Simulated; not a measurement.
# Rh2Sb2, r2SCAN +U: a self-consistent calculation at fixed positions

Program: an electronic-structure code (development build), plane waves with its own PAW datasets. The cell is a known structure type with other elements put in, at an estimated volume. It was generated, and needn't be a real material.

## Input

Lengths are in Å, energies in eV and positions fractional. Keys for the starting density, mixing and convergence are left out.

```yaml
crystal:
  lattice:
    - [5.70649149, 2.85324575, 2.85324575]
    - [2.85324575, 5.70649149, 2.85324575]
    - [2.85324575, 2.85324575, 5.70649149]
  atoms:
    - { symbol: Rh, position: [0.0, 0.0, 0.0], spin: 4.0 }
    - { symbol: Rh, position: [0.5, 0.5, 0.5], spin: 4.0 }
    - { symbol: Sb, position: [0.25, 0.25, 0.25] }
    - { symbol: Sb, position: [0.75, 0.75, 0.75] }
kpoints:
  mp_grid: { grid: [5, 5, 5], shift: [0.0, 0.0, 0.0] }
magnetization:
  spin_polarized: true
scf:
  occupations: { method: fermi_dirac, width: 0.0593 }
hamiltonian:
  pseudopotentials: { kind: paw }
  xc: r2scan
  hubbard:
    projectors: all-electron-ortho-atomic
    sites: [{ species: Rh, l: d, u_eff: 3.29 }]
basis:
  ecutwfc: 500
```

## Result

- Free energy: -25824.9181 eV per cell, -6456.2295 eV per atom (its zero depends on the PAW datasets)
- Energy extrapolated to zero smearing: -25824.9067 eV per cell
- Valence electrons: 64
- k-points at the start of the run: 19
- Spin: collinear
- Total spin moment of the cell: about 0.5 μB

Electrons near each atom are the smooth valence density's integral over a sphere (radii in Å: Rh 1.40, Sb 1.40). The spheres may overlap, only waves up to 11 Å⁻¹ are summed, and the values aren't ionic charges. The spin moments are the program's own, from other spheres that don't overlap.

| Atom | Electrons | Spin moment, μB |
|---|---|---|
| Rh 1 | 16.13 | 0.50 |
| Rh 2 | 16.13 | 0.50 |
| Sb 3 | 12.98 | -0.13 |
| Sb 4 | 12.98 | -0.13 |

Long-wave Fourier components of the smooth valence density, as its integral over the cell times exp(-iG·r), in electrons:

| h k l | d, Å | Re | Im |
|---|---|---|---|
| 2 2 2 | 3.295 | 4.19 | 0.00 |
| 1 1 0 | 3.295 | 4.20 | 0.00 |
| 0 1 1 | 3.295 | 4.20 | 0.00 |
| 1 0 1 | 3.295 | 4.20 | 0.00 |
| 2 1 1 | 2.853 | 37.4 | 0.00 |
| 1 1 2 | 2.853 | 37.4 | 0.00 |
| 1 2 1 | 2.853 | 37.4 | 0.00 |
| 3 2 3 | 2.018 | 25.5 | 0.00 |
| 2 3 3 | 2.018 | 25.5 | 0.00 |
| 3 3 2 | 2.018 | 25.5 | 0.00 |
| 0 1 -1 | 2.018 | 25.5 | 0.00 |
| 1 0 -1 | 2.018 | 25.5 | 0.00 |
| 1 -1 0 | 2.018 | 25.5 | 0.00 |
| 3 3 4 | 1.721 | 0.61 | 0.00 |

This state isn't known to be the ground state.
